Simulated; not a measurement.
# CdF6Cr, PBE +U: a self-consistent calculation at fixed positions

Program: an electronic-structure code (development build), plane waves with its own PAW datasets. The cell is a crystal's, with a point defect. It was generated, and needn't be a real material.

## Input

Lengths are in Å, energies in eV and positions fractional. Keys for the starting density, mixing and convergence are left out.

```yaml
crystal:
  lattice:
    - [2.577104, 4.399334, -0.044672]
    - [-2.575896, 4.398637, -0.079475]
    - [0.031365, -2.998081, 4.709126]
  atoms:
    - { symbol: Cd, position: [0.519748, 0.447861, 0.454931] }
    - { symbol: F, position: [0.034852, 0.001648, 0.999405] }
    - { symbol: F, position: [0.236563, 0.594915, 0.770439] }
    - { symbol: F, position: [0.917054, 0.232065, 0.75768] }
    - { symbol: F, position: [0.619543, 0.917686, 0.795492] }
    - { symbol: F, position: [0.803746, 0.365644, 0.245439] }
    - { symbol: Cr, position: [0.042728, 0.716123, 0.162387] }
    - { symbol: F, position: [0.343406, 0.127037, 0.226335] }
kpoints:
  mp_grid: { grid: [4, 4, 4], shift: [0.0, 0.5, 0.5] }
magnetization:
  spin_polarized: true
scf:
  occupations: { method: fermi_dirac }
hamiltonian:
  pseudopotentials: { kind: paw }
  xc: pbe
  hubbard: { projectors: atomic, sites: [{ species: Cr, l: d, u_eff: 6.44 }] }
basis:
  ecutwfc: 420
```

## Result

- Free energy: -16467.6363 eV per cell, -2058.4545 eV per atom (its zero depends on the PAW datasets)
- Energy extrapolated to zero smearing: -16467.6266 eV per cell
- Valence electrons: 76
- k-points at the start of the run: 32
- Spin: collinear
- Total spin moment of the cell: about 2.0 μB

Electrons near each atom are the smooth valence density's integral over a sphere (radii in Å: Cd 1.40, F 0.96, Cr 1.40). The spheres may overlap, only waves up to 11 Å⁻¹ are summed, and the values aren't ionic charges. The spin moments are the program's own, from other spheres that don't overlap.

| Atom | Electrons | Spin moment, μB |
|---|---|---|
| Cd 1 | 19.16 | -0.03 |
| F 2 | 6.51 | -0.84 |
| F 3 | 6.54 | -0.40 |
| F 4 | 6.65 | -0.15 |
| F 5 | 6.59 | -0.20 |
| F 6 | 6.65 | -0.20 |
| Cr 7 | 12.70 | 3.28 |
| F 8 | 6.73 | -0.26 |

Eigenvalues of the Hubbard occupation matrices (spin up; spin down):

- Cr 7 3d: 0.37 0.97 0.99 0.99 0.99; 0.03 0.04 0.05 0.09 0.11

Long-wave Fourier components of the smooth valence density, as its integral over the cell times exp(-iG·r), in electrons:

| h k l | d, Å | Re | Im |
|---|---|---|---|
| 0 0 1 | 4.666 | 0.32 | -7.86 |
| 1 0 0 | 4.235 | 0.53 | -0.35 |
| 1 1 -1 | 4.230 | -12.6 | 2.85 |
| 0 1 0 | 4.205 | -10.2 | -3.28 |
| 0 1 -1 | 3.797 | 21.5 | 3.56 |
| 1 0 -1 | 3.758 | 26.0 | -3.03 |
| 1 1 0 | 3.677 | 18.5 | 7.45 |
| 1 1 -2 | 2.777 | 11.6 | -4.48 |
| 1 0 1 | 2.747 | 18.2 | -4.97 |
| 0 1 1 | 2.716 | 15.1 | 14.0 |
| 1 -1 0 | 2.576 | 1.47 | -7.16 |
| 2 1 -1 | 2.549 | -0.61 | -3.45 |
| 1 2 -1 | 2.548 | -0.56 | -2.61 |
| 0 1 -2 | 2.397 | -10.2 | 4.14 |

This state isn't known to be the ground state.
